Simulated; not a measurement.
# O2Nd2F2, r2SCAN: a self-consistent calculation at fixed positions

Program: an electronic-structure code (development build), plane waves with its own PAW datasets. The cell matches entry 1531113 of the Crystallography Open Database, at 0.972 times its volume per atom.

## Input

Lengths are in Å, energies in eV and positions fractional. Keys for the starting density, mixing and convergence are left out.

```yaml
crystal:
  lattice:
    - [1.956184, 3.388202, 0.0]
    - [-1.956184, 3.388202, 0.0]
    - [0.0, -2.258801, 6.480175]
  atoms:
    - { symbol: O, position: [0.1218, 0.1218, 0.3654] }
    - { symbol: O, position: [0.8782, 0.8782, 0.6346] }
    - { symbol: Nd, position: [0.2424, 0.2424, 0.7272] }
    - { symbol: Nd, position: [0.7576, 0.7576, 0.2728] }
    - { symbol: F, position: [0.3701, 0.3701, 0.1103] }
    - { symbol: F, position: [0.6299, 0.6299, 0.8897] }
kpoints:
  mp_grid: { grid: [5, 5, 3], shift: [0.0, 0.0, 0.0] }
magnetization:
  spin_polarized: false
scf:
  occupations: { method: fermi_dirac, width: 0.0117 }
  lower_state_search: standard
hamiltonian:
  pseudopotentials: { kind: paw }
  xc: r2scan
basis:
  ecutwfc: 500
```

## Result

- Free energy: -17454.1474 eV per cell, -2909.0246 eV per atom (its zero depends on the PAW datasets)
- Energy extrapolated to zero smearing: -17454.1363 eV per cell
- Valence electrons: 54
- k-points at the start of the run: 24
- Spin: not polarised

Electrons near each atom are the smooth valence density's integral over a sphere (radii in Å: O 0.95, Nd 1.40, F 0.96). The spheres may overlap, only waves up to 11 Å⁻¹ are summed, and the values aren't ionic charges.

| Atom | Electrons |
|---|---|
| O 1 | 5.74 |
| O 2 | 5.74 |
| Nd 3 | 11.55 |
| Nd 4 | 11.55 |
| F 5 | 6.77 |
| F 6 | 6.77 |

Long-wave Fourier components of the smooth valence density, as its integral over the cell times exp(-iG·r), in electrons:

| h k l | d, Å | Re | Im |
|---|---|---|---|
| 0 0 1 | 6.480 | -0.67 | 0.00 |
| 1 0 0 | 3.338 | -0.17 | 0.00 |
| 1 1 -1 | 3.338 | -0.17 | 0.00 |
| 0 1 0 | 3.338 | -0.17 | 0.00 |
| 0 0 2 | 3.240 | -12.9 | 0.00 |
| 1 0 -1 | 3.199 | -14.5 | 0.00 |
| 0 1 -1 | 3.199 | -14.5 | 0.00 |
| 1 1 0 | 3.199 | -14.5 | 0.00 |
| 1 0 1 | 2.780 | -7.56 | 0.00 |
| 1 1 -2 | 2.780 | -7.56 | 0.00 |
| 0 1 1 | 2.780 | -7.56 | 0.00 |
| 1 0 -2 | 2.554 | 2.11 | 0.00 |
| 0 1 -2 | 2.554 | 2.11 | 0.00 |
| 1 1 1 | 2.554 | 2.11 | 0.00 |

This state isn't known to be the ground state.
